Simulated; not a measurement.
# ScAs, PBE: a self-consistent calculation at fixed positions

Program: an electronic-structure code (development build), plane waves with its own PAW datasets. The cell is a known structure type with other elements put in, at an estimated volume. It was generated, and needn't be a real material.

## Input

Lengths are in Å, energies in eV and positions fractional. Keys for the starting density, mixing and convergence are left out.

```yaml
crystal:
  lattice:
    - [3.4277, 0.0, 0.0]
    - [0.0, 3.4277, 0.0]
    - [0.0, 0.0, 3.4277]
  atoms:
    - { symbol: Sc, position: [0.5, 0.5, 0.5] }
    - { symbol: As, position: [0.0, 0.0, 0.0] }
kpoints:
  mp_grid: { grid: [5, 5, 5], shift: [0.5, 0.5, 0.5] }
magnetization:
  spin_polarized: false
scf:
  occupations: { method: fermi_dirac }
  lower_state_search: "off"
hamiltonian:
  pseudopotentials: { kind: paw }
  xc: pbe
basis:
  ecutwfc: 420
```

## Result

- Free energy: -6993.7537 eV per cell, -3496.8768 eV per atom (its zero depends on the PAW datasets)
- Energy extrapolated to zero smearing: -6993.7286 eV per cell
- Valence electrons: 26
- k-points at the start of the run: 10
- Spin: not polarised

Electrons near each atom are the smooth valence density's integral over a sphere (radii in Å: Sc 1.40, As 1.40). The spheres may overlap, only waves up to 11 Å⁻¹ are summed, and the values aren't ionic charges.

| Atom | Electrons |
|---|---|
| Sc 1 | 9.45 |
| As 2 | 14.12 |

Long-wave Fourier components of the smooth valence density, as its integral over the cell times exp(-iG·r), in electrons:

| h k l | d, Å | Re | Im |
|---|---|---|---|
| 0 0 1 | 3.428 | 3.99 | 0.00 |
| 0 1 0 | 3.428 | 3.99 | 0.00 |
| 1 0 0 | 3.428 | 3.99 | 0.00 |
| 0 1 1 | 2.424 | 13.7 | 0.00 |
| 0 1 -1 | 2.424 | 13.7 | 0.00 |
| 1 0 1 | 2.424 | 13.7 | 0.00 |
| 1 0 -1 | 2.424 | 13.7 | 0.00 |
| 1 1 0 | 2.424 | 13.7 | 0.00 |
| 1 -1 0 | 2.424 | 13.7 | 0.00 |
| 1 1 1 | 1.979 | 2.93 | 0.00 |
| 1 1 -1 | 1.979 | 2.93 | 0.00 |
| 1 -1 1 | 1.979 | 2.93 | 0.00 |
| 1 -1 -1 | 1.979 | 2.93 | 0.00 |
| 0 0 2 | 1.714 | 9.14 | 0.00 |

This state isn't known to be the ground state.
